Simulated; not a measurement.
# Li2P2H4O4, r2SCAN: a self-consistent calculation at fixed positions

Program: an electronic-structure code (development build), plane waves with its own PAW datasets. The cell is strained, with displaced atoms. It was generated, and needn't be a real material.

## Input

Lengths are in Å, energies in eV and positions fractional. Keys for the starting density, mixing and convergence are left out.

```yaml
crystal:
  lattice:
    - [0.014687, 5.110022, -0.059558]
    - [4.751834, -2.542075, 0.039639]
    - [2.072615, 0.075355, -6.56743]
  atoms:
    - { symbol: Li, position: [0.274025, 0.008701, 0.993243] }
    - { symbol: Li, position: [0.734783, 0.989971, 0.99472] }
    - { symbol: P, position: [0.810751, 0.613513, 0.727342] }
    - { symbol: P, position: [0.198363, 0.381012, 0.271907] }
    - { symbol: H, position: [0.678402, 0.695042, 0.565129] }
    - { symbol: H, position: [0.988866, 0.337531, 0.419648] }
    - { symbol: H, position: [0.351408, 0.336913, 0.420589] }
    - { symbol: H, position: [0.0339, 0.686559, 0.591122] }
    - { symbol: O, position: [0.910193, 0.828211, 0.871172] }
    - { symbol: O, position: [0.078069, 0.172371, 0.14657] }
    - { symbol: O, position: [0.651279, 0.28535, 0.850843] }
    - { symbol: O, position: [0.361584, 0.709611, 0.163848] }
kpoints:
  mp_grid: { grid: [4, 4, 3], shift: [0.5, 0.5, 0.0] }
magnetization:
  spin_polarized: false
scf:
  occupations: { method: fermi_dirac, width: 0.0103 }
  lower_state_search: "off"
hamiltonian:
  pseudopotentials: { kind: paw }
  xc: r2scan
basis:
  ecutwfc: 500
```

## Result

- Free energy: -4272.7337 eV per cell, -356.0611 eV per atom (its zero depends on the PAW datasets)
- Energy extrapolated to zero smearing: -4272.7337 eV per cell
- Valence electrons: 44
- k-points at the start of the run: 24
- Spin: not polarised

Electrons near each atom are the smooth valence density's integral over a sphere (radii in Å: Li 1.40, P 1.39, H 0.66, O 0.95). The spheres may overlap, only waves up to 11 Å⁻¹ are summed, and the values aren't ionic charges.

| Atom | Electrons |
|---|---|
| Li 1 | 3.63 |
| Li 2 | 3.93 |
| P 3 | 7.24 |
| P 4 | 7.98 |
| H 5 | 0.78 |
| H 6 | 0.84 |
| H 7 | 0.84 |
| H 8 | 0.88 |
| O 9 | 5.81 |
| O 10 | 5.92 |
| O 11 | 5.91 |
| O 12 | 5.93 |

Long-wave Fourier components of the smooth valence density, as its integral over the cell times exp(-iG·r), in electrons:

| h k l | d, Å | Re | Im |
|---|---|---|---|
| 0 0 1 | 6.570 | 14.7 | -0.59 |
| 0 1 0 | 4.542 | 1.27 | 0.03 |
| 1 -1 0 | 4.455 | 4.97 | 0.70 |
| 1 0 0 | 4.450 | 4.98 | 0.53 |
| 0 1 1 | 4.402 | 4.59 | 0.25 |
| 1 0 1 | 4.006 | -15.2 | 1.16 |
| 1 -1 -1 | 3.927 | -15.2 | 0.53 |
| 1 -1 1 | 3.487 | 15.8 | -0.73 |
| 1 0 -1 | 3.430 | 15.2 | 0.68 |
| 0 1 -1 | 3.303 | 9.61 | -0.35 |
| 0 0 2 | 3.285 | -3.35 | 0.84 |
| 0 1 2 | 3.146 | 8.89 | 0.52 |
| 1 0 2 | 2.881 | -9.41 | 0.91 |
| 1 -1 -2 | 2.821 | -8.86 | -0.99 |

This state isn't known to be the ground state.
